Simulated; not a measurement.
# Gd2Zn4, PBE: a self-consistent calculation at fixed positions

Program: an electronic-structure code (development build), plane waves with its own PAW datasets. The cell is a known structure type with other elements put in, at an estimated volume. It was generated, and needn't be a real material.

## Input

Lengths are in Å, energies in eV and positions fractional. Keys for the starting density, mixing and convergence are left out.

```yaml
crystal:
  lattice:
    - [0.0, 4.174911, 4.174911]
    - [4.174911, 0.0, 4.174911]
    - [4.174911, 4.174911, 0.0]
  atoms:
    - { symbol: Gd, position: [0.0, 0.0, 0.0] }
    - { symbol: Gd, position: [0.25, 0.25, 0.25] }
    - { symbol: Zn, position: [0.625, 0.625, 0.625] }
    - { symbol: Zn, position: [0.125, 0.625, 0.625] }
    - { symbol: Zn, position: [0.625, 0.625, 0.125] }
    - { symbol: Zn, position: [0.625, 0.125, 0.625] }
kpoints:
  mp_grid: { grid: [4, 4, 4], shift: [0.0, 0.0, 0.0] }
magnetization:
  spin_polarized: false
scf:
  occupations: { method: fermi_dirac }
  lower_state_search: "off"
hamiltonian:
  pseudopotentials: { kind: paw }
  xc: pbe
basis:
  ecutwfc: 420
```

## Result

- Free energy: -31928.0844 eV per cell, -5321.3474 eV per atom (its zero depends on the PAW datasets)
- Energy extrapolated to zero smearing: -31927.2133 eV per cell
- Valence electrons: 84
- k-points at the start of the run: 8
- Spin: not polarised

Electrons near each atom are the smooth valence density's integral over a sphere (radii in Å: Gd 1.40, Zn 1.40). The spheres may overlap, only waves up to 11 Å⁻¹ are summed, and the values aren't ionic charges.

| Atom | Electrons |
|---|---|
| Gd 1 | 15.71 |
| Gd 2 | 15.71 |
| Zn 3 | 11.04 |
| Zn 4 | 11.04 |
| Zn 5 | 11.04 |
| Zn 6 | 11.04 |

Long-wave Fourier components of the smooth valence density, as its integral over the cell times exp(-iG·r), in electrons:

| h k l | d, Å | Re | Im |
|---|---|---|---|
| 0 0 1 | 4.821 | -0.44 | 0.44 |
| 0 1 0 | 4.821 | -0.44 | 0.44 |
| 1 0 0 | 4.821 | -0.44 | 0.44 |
| 1 1 1 | 4.821 | -0.44 | -0.44 |
| 0 1 -1 | 2.952 | 20.7 | 0.00 |
| 1 0 -1 | 2.952 | 20.7 | 0.00 |
| 1 1 2 | 2.952 | 20.7 | 0.00 |
| 1 2 1 | 2.952 | 20.7 | 0.00 |
| 1 -1 0 | 2.952 | 20.7 | 0.00 |
| 2 1 1 | 2.952 | 20.7 | 0.00 |
| 0 1 2 | 2.518 | 19.7 | 19.7 |
| 0 2 1 | 2.518 | 19.7 | 19.7 |
| 1 0 2 | 2.518 | 19.7 | 19.7 |
| 1 1 -1 | 2.518 | 19.7 | -19.7 |

This state isn't known to be the ground state.
